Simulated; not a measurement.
# Bi4P3, r2SCAN: a self-consistent calculation at fixed positions

Program: an electronic-structure code (development build), plane waves with its own PAW datasets. The cell is a known structure type with other elements put in, then strained and with its atoms displaced. It was generated, and needn't be a real material.

## Input

Lengths are in Å, energies in eV and positions fractional. Keys for the starting density, mixing and convergence are left out.

```yaml
crystal:
  lattice:
    - [4.036286, 0.006658, 0.001487]
    - [-2.012377, 3.59666, -0.026739]
    - [-2.011556, 1.1025, 12.65916]
  atoms:
    - { symbol: Bi, position: [0.725589, 0.287435, 0.155134] }
    - { symbol: Bi, position: [0.24409, 0.660019, 0.850262] }
    - { symbol: Bi, position: [0.13394, 0.845768, 0.442986] }
    - { symbol: Bi, position: [0.899252, 0.141212, 0.562474] }
    - { symbol: P, position: [0.961868, 0.982417, 0.993947] }
    - { symbol: P, position: [0.424546, 0.583849, 0.270027] }
    - { symbol: P, position: [0.521992, 0.428316, 0.722141] }
kpoints:
  mp_grid: { grid: [5, 5, 2], shift: [0.0, 0.5, 0.5] }
magnetization:
  spin_polarized: false
scf:
  occupations: { method: fermi_dirac, width: 0.0889 }
  lower_state_search: "off"
hamiltonian:
  pseudopotentials: { kind: paw }
  xc: r2scan
basis:
  ecutwfc: 500
```

## Result

- Free energy: -51918.5737 eV per cell, -7416.9391 eV per atom (its zero depends on the PAW datasets)
- Energy extrapolated to zero smearing: -51918.5133 eV per cell
- Valence electrons: 75
- k-points at the start of the run: 25
- Spin: not polarised

Electrons near each atom are the smooth valence density's integral over a sphere (radii in Å: Bi 1.40, P 1.39). The spheres may overlap, only waves up to 11 Å⁻¹ are summed, and the values aren't ionic charges.

| Atom | Electrons |
|---|---|
| Bi 1 | 12.72 |
| Bi 2 | 12.71 |
| Bi 3 | 12.99 |
| Bi 4 | 13.01 |
| P 5 | 4.19 |
| P 6 | 4.30 |
| P 7 | 4.31 |

Long-wave Fourier components of the smooth valence density, as its integral over the cell times exp(-iG·r), in electrons:

| h k l | d, Å | Re | Im |
|---|---|---|---|
| 0 0 1 | 12.668 | -6.87 | 0.33 |
| 0 0 2 | 6.334 | 6.36 | -0.41 |
| 0 0 3 | 4.223 | -23.5 | 2.01 |
| 0 1 0 | 3.589 | 2.19 | -0.28 |
| 0 1 1 | 3.527 | -17.4 | -2.43 |
| 1 0 0 | 3.508 | 10.2 | -1.70 |
| 1 -1 -1 | 3.498 | 4.00 | -1.38 |
| 1 0 -1 | 3.470 | -18.9 | -0.26 |
| 1 -1 0 | 3.462 | -12.4 | 2.34 |
| 0 1 -1 | 3.383 | -5.16 | 1.03 |
| 1 0 1 | 3.298 | -1.26 | 3.48 |
| 1 -1 -2 | 3.289 | -0.35 | 0.80 |
| 0 1 2 | 3.235 | -9.27 | -1.23 |
| 1 0 -2 | 3.206 | -8.66 | -1.38 |

This state isn't known to be the ground state.
